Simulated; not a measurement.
# I2Na2S4Cl4, a composed functional: a self-consistent calculation at fixed positions

Program: an electronic-structure code (development build), plane waves with its own PAW datasets. The cell is a known structure type with other elements put in, then strained and with its atoms displaced. It was generated, and needn't be a real material.

## Input

Lengths are in Å, energies in eV and positions fractional. Keys for the starting density, mixing and convergence are left out.

```yaml
crystal:
  lattice:
    - [3.962146, 4.2211, 0.017048]
    - [4.00243, -4.259474, 0.012365]
    - [-0.031203, -0.004733, -8.490816]
  atoms:
    - { symbol: I, position: [0.541277, 0.458356, 0.749608] }
    - { symbol: I, position: [0.463056, 0.525626, 0.253654] }
    - { symbol: Na, position: [0.998086, 0.006588, 0.000238] }
    - { symbol: Na, position: [0.005014, 0.996279, 0.501362] }
    - { symbol: S, position: [0.689256, 0.311473, 0.943695] }
    - { symbol: S, position: [0.314655, 0.696231, 0.43764] }
    - { symbol: S, position: [0.317386, 0.673119, 0.065397] }
    - { symbol: S, position: [0.684128, 0.320686, 0.564037] }
    - { symbol: Cl, position: [0.25022, 0.178974, 0.74942] }
    - { symbol: Cl, position: [0.757585, 0.836183, 0.244284] }
    - { symbol: Cl, position: [0.170682, 0.237735, 0.247308] }
    - { symbol: Cl, position: [0.816008, 0.758153, 0.746501] }
kpoints:
  mp_grid: { grid: [3, 3, 2], shift: [0.0, 0.5, 0.0] }
magnetization:
  spin_polarized: false
scf:
  occupations: { method: fermi_dirac, width: 0.0568 }
  lower_state_search: "off"
hamiltonian:
  pseudopotentials: { kind: paw }
  xc: { exchange: { rpbe: 0.44, b88: 0.56 }, correlation: lda }
basis:
  ecutwfc: 420
```

## Result

- Free energy: -26269.5098 eV per cell, -2189.1258 eV per atom (its zero depends on the PAW datasets)
- Energy extrapolated to zero smearing: -26269.5098 eV per cell
- Valence electrons: 104
- k-points at the start of the run: 10
- Spin: not polarised

Electrons near each atom are the smooth valence density's integral over a sphere (radii in Å: I 1.40, Na 1.40, S 1.32, Cl 1.28). The spheres may overlap, only waves up to 11 Å⁻¹ are summed, and the values aren't ionic charges.

| Atom | Electrons |
|---|---|
| I 1 | 15.96 |
| I 2 | 15.77 |
| Na 3 | 8.33 |
| Na 4 | 8.32 |
| S 5 | 5.72 |
| S 6 | 5.71 |
| S 7 | 5.78 |
| S 8 | 5.89 |
| Cl 9 | 6.42 |
| Cl 10 | 6.35 |
| Cl 11 | 6.39 |
| Cl 12 | 6.41 |

Long-wave Fourier components of the smooth valence density, as its integral over the cell times exp(-iG·r), in electrons:

| h k l | d, Å | Re | Im |
|---|---|---|---|
| 0 0 1 | 8.491 | -0.14 | -0.18 |
| 0 1 0 | 5.833 | -13.3 | -1.73 |
| 1 0 0 | 5.778 | -13.8 | 0.52 |
| 0 1 -1 | 4.818 | -10.6 | -0.79 |
| 0 1 1 | 4.798 | 10.7 | -1.27 |
| 1 0 -1 | 4.790 | 12.0 | 1.05 |
| 1 0 1 | 4.763 | -11.2 | 0.20 |
| 0 0 2 | 4.245 | -18.4 | -0.83 |
| 1 -1 0 | 4.240 | 44.1 | -0.86 |
| 1 1 0 | 3.982 | 37.2 | 0.64 |
| 1 -1 -1 | 3.795 | -21.9 | 1.69 |
| 1 -1 1 | 3.792 | 21.9 | 1.03 |
| 1 1 -1 | 3.615 | -1.16 | 0.93 |
| 1 1 1 | 3.595 | 0.45 | -0.28 |

This state isn't known to be the ground state.
